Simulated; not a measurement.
# F4Bi2K2, PBE: a self-consistent calculation at fixed positions

Program: an electronic-structure code (development build), plane waves with its own PAW datasets. The cell is a known structure type with other elements put in, at an estimated volume. It was generated, and needn't be a real material.

## Input

Lengths are in Å, energies in eV and positions fractional. Keys for the starting density, mixing and convergence are left out.

```yaml
crystal:
  lattice:
    - [4.013925, 4.050854, 0.0]
    - [4.013925, -4.050854, 0.0]
    - [3.504989, 0.0, -5.024279]
  atoms:
    - { symbol: F, position: [0.538, 0.906, 0.726] }
    - { symbol: F, position: [0.094, 0.462, 0.774] }
    - { symbol: F, position: [0.462, 0.094, 0.274] }
    - { symbol: F, position: [0.906, 0.538, 0.226] }
    - { symbol: Bi, position: [0.1447, 0.8553, 0.75] }
    - { symbol: Bi, position: [0.8553, 0.1447, 0.25] }
    - { symbol: K, position: [0.6166, 0.3834, 0.75] }
    - { symbol: K, position: [0.3834, 0.6166, 0.25] }
kpoints:
  mp_grid: { grid: [4, 4, 4], shift: [0.0, 0.0, 0.5] }
magnetization:
  spin_polarized: false
scf:
  occupations: { method: cold, width: 0.1094 }
  lower_state_search: "off"
hamiltonian:
  pseudopotentials: { kind: paw }
  xc: pbe
basis:
  ecutwfc: 420
```

## Result

- Free energy: -31102.8477 eV per cell, -3887.8560 eV per atom (its zero depends on the PAW datasets)
- Energy extrapolated to zero smearing: -31102.8477 eV per cell
- Valence electrons: 76
- k-points at the start of the run: 20
- Spin: not polarised

Electrons near each atom are the smooth valence density's integral over a sphere (radii in Å: F 0.96, Bi 1.40, K 1.40). The spheres may overlap, only waves up to 11 Å⁻¹ are summed, and the values aren't ionic charges.

| Atom | Electrons |
|---|---|
| F 1 | 6.70 |
| F 2 | 6.70 |
| F 3 | 6.70 |
| F 4 | 6.70 |
| Bi 5 | 12.76 |
| Bi 6 | 12.76 |
| K 7 | 7.85 |
| K 8 | 7.85 |

Long-wave Fourier components of the smooth valence density, as its integral over the cell times exp(-iG·r), in electrons:

| h k l | d, Å | Re | Im |
|---|---|---|---|
| 0 1 0 | 5.109 | 2.21 | 0.00 |
| 1 0 0 | 5.109 | 2.21 | 0.00 |
| 0 1 1 | 4.804 | -16.0 | 0.00 |
| 1 0 1 | 4.804 | 16.0 | 0.00 |
| 1 -1 0 | 4.051 | -20.1 | 0.00 |
| 1 1 0 | 3.292 | 6.95 | 0.00 |
| 1 -1 1 | 3.154 | 9.96 | 0.00 |
| 1 -1 -1 | 3.154 | -9.96 | 0.00 |
| 1 1 2 | 2.983 | -8.06 | 0.00 |
| 0 1 -1 | 2.981 | 6.25 | 0.00 |
| 1 0 -1 | 2.981 | -6.25 | 0.00 |
| 0 2 1 | 2.844 | -37.7 | 0.00 |
| 2 0 1 | 2.844 | 37.7 | 0.00 |
| 0 1 2 | 2.800 | 2.19 | 0.00 |

This state isn't known to be the ground state.
